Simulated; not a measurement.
# Cd4P4S12, BLYP: a self-consistent calculation at fixed positions

Program: an electronic-structure code (development build), plane waves with its own PAW datasets. The cell is strained, with displaced atoms. It was generated, and needn't be a real material.

## Input

Lengths are in Å, energies in eV and positions fractional. Keys for the starting density, mixing and convergence are left out.

```yaml
crystal:
  lattice:
    - [9.564768, 5.406891, 0.013096]
    - [-3.179168, 5.39115, -0.058192]
    - [-3.146506, 1.745766, 6.568331]
  atoms:
    - { symbol: Cd, position: [0.171582, 0.514301, 0.97411] }
    - { symbol: Cd, position: [0.657713, 0.017379, 0.985318] }
    - { symbol: Cd, position: [0.343862, 0.949876, 0.030408] }
    - { symbol: Cd, position: [0.838939, 0.496441, 0.026758] }
    - { symbol: P, position: [0.025882, 0.900113, 0.181102] }
    - { symbol: P, position: [0.52182, 0.416971, 0.157011] }
    - { symbol: P, position: [0.474817, 0.593186, 0.812186] }
    - { symbol: P, position: [0.957763, 0.085801, 0.836402] }
    - { symbol: S, position: [0.388326, 0.527199, 0.275608] }
    - { symbol: S, position: [0.88301, 0.022093, 0.268869] }
    - { symbol: S, position: [0.052561, 0.545776, 0.253158] }
    - { symbol: S, position: [0.539169, 0.065235, 0.249575] }
    - { symbol: S, position: [0.186493, 0.034313, 0.262453] }
    - { symbol: S, position: [0.722634, 0.534807, 0.270836] }
    - { symbol: S, position: [0.122407, 0.972505, 0.738265] }
    - { symbol: S, position: [0.616444, 0.468292, 0.770248] }
    - { symbol: S, position: [0.462391, 0.931037, 0.743017] }
    - { symbol: S, position: [0.952486, 0.418815, 0.770401] }
    - { symbol: S, position: [0.294118, 0.486629, 0.74284] }
    - { symbol: S, position: [0.808706, 0.956363, 0.77311] }
kpoints:
  mp_grid: { grid: [2, 3, 3], shift: [0.5, 0.5, 0.5] }
magnetization:
  spin_polarized: false
scf:
  occupations: { method: fermi_dirac }
  lower_state_search: "off"
hamiltonian:
  pseudopotentials: { kind: paw }
  xc: blyp
basis:
  ecutwfc: 420
```

## Result

- Free energy: -47003.3378 eV per cell, -2350.1669 eV per atom (its zero depends on the PAW datasets)
- Energy extrapolated to zero smearing: -47003.3377 eV per cell
- Valence electrons: 172
- k-points at the start of the run: 9
- Spin: not polarised

Electrons near each atom are the smooth valence density's integral over a sphere (radii in Å: Cd 1.40, P 1.39, S 1.32). The spheres may overlap, only waves up to 11 Å⁻¹ are summed, and the values aren't ionic charges.

| Atom | Electrons |
|---|---|
| Cd 1 | 18.68 |
| Cd 2 | 18.66 |
| Cd 3 | 18.65 |
| Cd 4 | 18.71 |
| P 5 | 5.35 |
| P 6 | 5.00 |
| P 7 | 5.71 |
| P 8 | 5.64 |
| S 9 | 5.34 |
| S 10 | 5.35 |
| S 11 | 5.41 |
| S 12 | 5.46 |
| S 13 | 5.45 |
| S 14 | 5.18 |
| S 15 | 5.19 |
| S 16 | 5.63 |
| S 17 | 5.53 |
| S 18 | 5.56 |
| S 19 | 5.39 |
| S 20 | 5.69 |

Long-wave Fourier components of the smooth valence density, as its integral over the cell times exp(-iG·r), in electrons:

| h k l | d, Å | Re | Im |
|---|---|---|---|
| 1 0 0 | 10.591 | -0.75 | -0.14 |
| 0 0 1 | 6.599 | 77.3 | -1.81 |
| 1 0 -1 | 6.417 | -2.07 | 2.23 |
| 0 1 0 | 5.694 | -1.08 | 5.23 |
| 0 1 1 | 5.614 | -0.87 | 2.35 |
| 2 0 0 | 5.296 | -15.2 | 2.30 |
| 1 -1 -1 | 5.258 | -19.0 | 1.63 |
| 1 1 0 | 5.225 | -12.0 | -0.52 |
| 1 0 1 | 5.033 | -0.74 | 1.04 |
| 1 -1 0 | 4.830 | -30.9 | 3.67 |
| 2 0 -1 | 4.798 | -26.5 | 0.86 |
| 1 1 1 | 4.707 | -24.3 | 2.71 |
| 2 -1 -1 | 4.137 | 8.06 | 2.81 |
| 2 1 0 | 4.074 | -0.27 | -4.55 |

This state isn't known to be the ground state.
